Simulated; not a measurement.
# Nb2S4Na2, r2SCAN with spin-orbit coupling: a self-consistent calculation at fixed positions

Program: an electronic-structure code (development build), plane waves with its own PAW datasets. The cell is a crystal's, with a point defect. It was generated, and needn't be a real material. It carries a charge of -2 e.

## Input

Lengths are in Å, energies in eV and positions fractional. Keys for the starting density, mixing and convergence are left out.

```yaml
crystal:
  lattice:
    - [1.698021, 3.010599, 0.056395]
    - [-1.678101, 2.999098, 0.076468]
    - [-0.088735, 0.339097, 14.666768]
  atoms:
    - { symbol: Nb, position: [0.29958, 0.362915, 0.148757], spin: 1, spin_axis: [-0.00605, 0.02311, 0.99971] }
    - { symbol: S, position: [0.693743, 0.631863, 0.624174] }
    - { symbol: S, position: [0.317809, 0.325541, 0.356924] }
    - { symbol: S, position: [0.574864, 0.814133, 0.870988] }
    - { symbol: Nb, position: [0.978893, 0.984288, 0.268373], spin: 1, spin_axis: [-0.00605, 0.02311, 0.99971] }
    - { symbol: S, position: [0.047265, 0.981151, 0.745309] }
    - { symbol: Na, position: [0.976127, 0.008066, 0.002451] }
    - { symbol: Na, position: [0.058377, 0.014058, 0.497343] }
kpoints:
  mp_grid: { grid: [6, 6, 2], shift: [0.5, 0.5, 0.5] }
magnetization:
  noncollinear: true
  spin_orbit: true
scf:
  occupations: { method: fermi_dirac, width: 0.0364 }
hamiltonian:
  pseudopotentials: { kind: paw_fr }
  xc: r2scan
total_charge: -2
basis:
  ecutwfc: 500
```

## Result

- Free energy: -15695.4845 eV per cell, -1961.9356 eV per atom (its zero depends on the PAW datasets)
- Energy extrapolated to zero smearing: -15695.4748 eV per cell
- Valence electrons: 70
- k-points at the start of the run: 72
- Spin: spinor wavefunctions
- Total spin moment of the cell: about (0.0, 0.0, -0.2) μB

Electrons near each atom are the smooth valence density's integral over a sphere (radii in Å: Nb 1.40, S 1.32, Na 1.40). The spheres may overlap, only waves up to 11 Å⁻¹ are summed, and the values aren't ionic charges. The spin moments are the program's own, under a smooth weight round each atom that overlaps its neighbours', so an atom can show some of a neighbour's spin and they needn't add up to the total.

| Atom | Electrons | Spin moment (x, y, z), μB |
|---|---|---|
| Nb 1 | 11.65 | 0.00, 0.00, -0.14 |
| S 2 | 5.35 | 0.00, 0.00, 0.00 |
| S 3 | 5.89 | 0.00, 0.00, -0.01 |
| S 4 | 5.31 | 0.00, 0.00, -0.01 |
| Nb 5 | 12.06 | 0.00, 0.00, 0.03 |
| S 6 | 5.13 | 0.00, 0.00, 0.00 |
| Na 7 | 8.61 | 0.00, 0.00, -0.01 |
| Na 8 | 8.52 | 0.00, 0.00, 0.00 |

Long-wave Fourier components of the smooth valence density, as the integral over the cell of the density times exp(-iG·r), in electrons:

| h k l | d, Å | Re | Im |
|---|---|---|---|
| 0 0 1 | 14.655 | 2.16 | -13.4 |
| 0 0 2 | 7.327 | -4.53 | -3.65 |
| 0 0 3 | 4.885 | -2.04 | 5.34 |
| 0 0 4 | 3.664 | 7.94 | -0.50 |
| 1 1 0 | 3.002 | 13.3 | 2.75 |
| 1 1 1 | 2.968 | 9.20 | 3.39 |
| 1 0 0 | 2.952 | 15.5 | -6.38 |
| 0 1 0 | 2.934 | 15.9 | -3.15 |
| 0 0 5 | 2.931 | -3.22 | 1.33 |
| 1 1 -1 | 2.916 | -12.4 | 8.32 |
| 1 0 1 | 2.900 | -9.63 | -4.03 |
| 0 1 1 | 2.895 | -8.96 | -1.82 |
| 1 0 -1 | 2.887 | 5.75 | 4.37 |
| 0 1 -1 | 2.859 | 7.33 | -0.41 |

This state isn't known to be the ground state.
